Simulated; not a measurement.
# Rh2Cu3S2, r2SCAN: a self-consistent calculation at fixed positions

Program: an electronic-structure code (development build), plane waves with its own PAW datasets. The cell is a known structure type with other elements put in, at an estimated volume. It was generated, and needn't be a real material.

## Input

Lengths are in Å, energies in eV and positions fractional. Keys for the starting density, mixing and convergence are left out.

```yaml
crystal:
  lattice:
    - [0.0, -2.88794448, 4.14808336]
    - [2.44616762, -1.53507371, -4.14808336]
    - [2.77563052, 1.53507371, 4.14808336]
  atoms:
    - { symbol: Rh, position: [0.0, 0.0, 0.0], spin: 0.41 }
    - { symbol: Cu, position: [0.0, 0.5, 0.5], spin: -3.51 }
    - { symbol: Cu, position: [0.5, 0.0, 0.5], spin: 3.51 }
    - { symbol: Cu, position: [0.0, 0.0, 0.5], spin: 3.51 }
    - { symbol: S, position: [0.721, 0.279, 0.837] }
    - { symbol: S, position: [0.279, 0.721, 0.163] }
    - { symbol: Rh, position: [0.5, 0.5, 0.5], spin: -0.41 }
kpoints:
  mp_grid: { grid: [4, 4, 4], shift: [0.0, 0.0, 0.5] }
magnetization:
  spin_polarized: true
scf:
  occupations: { method: fermi_dirac }
hamiltonian:
  pseudopotentials: { kind: paw }
  xc: r2scan
basis:
  ecutwfc: 500
```

## Result

- Free energy: -34533.3739 eV per cell, -4933.3391 eV per atom (its zero depends on the PAW datasets)
- Energy extrapolated to zero smearing: -34533.3092 eV per cell
- Valence electrons: 103
- k-points at the start of the run: 20
- Spin: collinear
- Total spin moment of the cell: about 0.2 μB

Electrons near each atom are the smooth valence density's integral over a sphere (radii in Å: Rh 1.40, Cu 1.40, S 1.32). The spheres may overlap, only waves up to 11 Å⁻¹ are summed, and the values aren't ionic charges. The spin moments are the program's own, from other spheres that don't overlap.

| Atom | Electrons | Spin moment, μB |
|---|---|---|
| Rh 1 | 16.09 | 0.85 |
| Cu 2 | 19.57 | -0.01 |
| Cu 3 | 19.57 | -0.01 |
| Cu 4 | 19.57 | -0.01 |
| S 5 | 5.80 | 0.01 |
| S 6 | 5.80 | 0.01 |
| Rh 7 | 16.24 | -0.62 |

Long-wave Fourier components of the smooth valence density, as its integral over the cell times exp(-iG·r), in electrons:

| h k l | d, Å | Re | Im |
|---|---|---|---|
| 0 0 1 | 4.330 | -45.4 | 0.00 |
| 1 0 0 | 4.148 | 14.9 | 0.00 |
| 1 -1 1 | 4.148 | 14.9 | 0.00 |
| 0 1 0 | 4.148 | 14.9 | 0.00 |
| 0 1 -1 | 3.630 | 2.62 | 0.00 |
| 1 0 1 | 3.630 | 2.62 | 0.00 |
| 1 -1 0 | 3.630 | 2.62 | 0.00 |
| 1 0 -1 | 2.608 | 8.26 | 0.00 |
| 1 -1 2 | 2.608 | 8.26 | 0.00 |
| 0 1 1 | 2.608 | 8.26 | 0.00 |
| 2 -1 1 | 2.527 | 8.52 | 0.00 |
| 1 1 0 | 2.527 | 8.52 | 0.00 |
| 1 -2 1 | 2.527 | 8.52 | 0.00 |
| 0 1 -2 | 2.234 | 10.3 | 0.00 |

This state isn't known to be the ground state.
